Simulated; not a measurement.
# MnNbO6, r2SCAN: a self-consistent calculation at fixed positions

Program: an electronic-structure code (development build), plane waves with its own PAW datasets. The cell is a known structure type with other elements put in, at an estimated volume. It was generated, and needn't be a real material.

## Input

Lengths are in Å, energies in eV and positions fractional. Keys for the starting density, mixing and convergence are left out.

```yaml
crystal:
  lattice:
    - [5.05081, 0.0, 0.0]
    - [-2.525405, 4.374133, 0.0]
    - [0.0, -2.916086, 4.501805]
  atoms:
    - { symbol: Mn, position: [0.5, 0.0, 0.5] }
    - { symbol: Nb, position: [0.0, 0.0, 0.0] }
    - { symbol: O, position: [0.3427, 0.4819, 0.2427] }
    - { symbol: O, position: [0.7608, 0.1035, 0.2427] }
    - { symbol: O, position: [0.1392, 0.9, 0.2427] }
    - { symbol: O, position: [0.6573, 0.5181, 0.7573] }
    - { symbol: O, position: [0.2392, 0.8965, 0.7573] }
    - { symbol: O, position: [0.8608, 0.1, 0.7573] }
kpoints:
  mp_grid: { grid: [4, 5, 4], shift: [0.0, 0.0, 0.0] }
magnetization:
  spin_polarized: false
scf:
  occupations: { method: fermi_dirac, width: 0.1401 }
  lower_state_search: "off"
hamiltonian:
  pseudopotentials: { kind: paw }
  xc: r2scan
basis:
  ecutwfc: 500
```

## Result

- Free energy: -11872.0825 eV per cell, -1484.0103 eV per atom (its zero depends on the PAW datasets)
- Energy extrapolated to zero smearing: -11871.8547 eV per cell
- Valence electrons: 64
- k-points at the start of the run: 42
- Spin: not polarised

Electrons near each atom are the smooth valence density's integral over a sphere (radii in Å: Mn 1.40, Nb 1.40, O 0.95). The spheres may overlap, only waves up to 11 Å⁻¹ are summed, and the values aren't ionic charges.

| Atom | Electrons |
|---|---|
| Mn 1 | 14.95 |
| Nb 2 | 13.33 |
| O 3 | 5.64 |
| O 4 | 5.64 |
| O 5 | 5.64 |
| O 6 | 5.64 |
| O 7 | 5.64 |
| O 8 | 5.64 |

Long-wave Fourier components of the smooth valence density, as its integral over the cell times exp(-iG·r), in electrons:

| h k l | d, Å | Re | Im |
|---|---|---|---|
| 0 0 1 | 4.502 | -1.56 | 0.00 |
| 0 1 -1 | 4.161 | -1.44 | 0.00 |
| 1 0 0 | 4.161 | -1.44 | 0.00 |
| 1 -1 0 | 4.161 | -1.44 | 0.00 |
| 1 0 -1 | 3.671 | 25.1 | 0.00 |
| 1 -1 1 | 3.671 | 25.1 | 0.00 |
| 0 1 0 | 3.671 | 25.1 | 0.00 |
| 0 1 -2 | 2.673 | 10.3 | 0.00 |
| 1 0 1 | 2.673 | 10.3 | 0.00 |
| 1 -1 -1 | 2.673 | 10.3 | 0.00 |
| 2 -1 0 | 2.525 | 4.38 | 0.00 |
| 1 1 -1 | 2.525 | 4.38 | 0.00 |
| 1 -2 1 | 2.525 | 4.38 | 0.00 |
| 1 0 -2 | 2.298 | -4.36 | 0.00 |

This state isn't known to be the ground state.
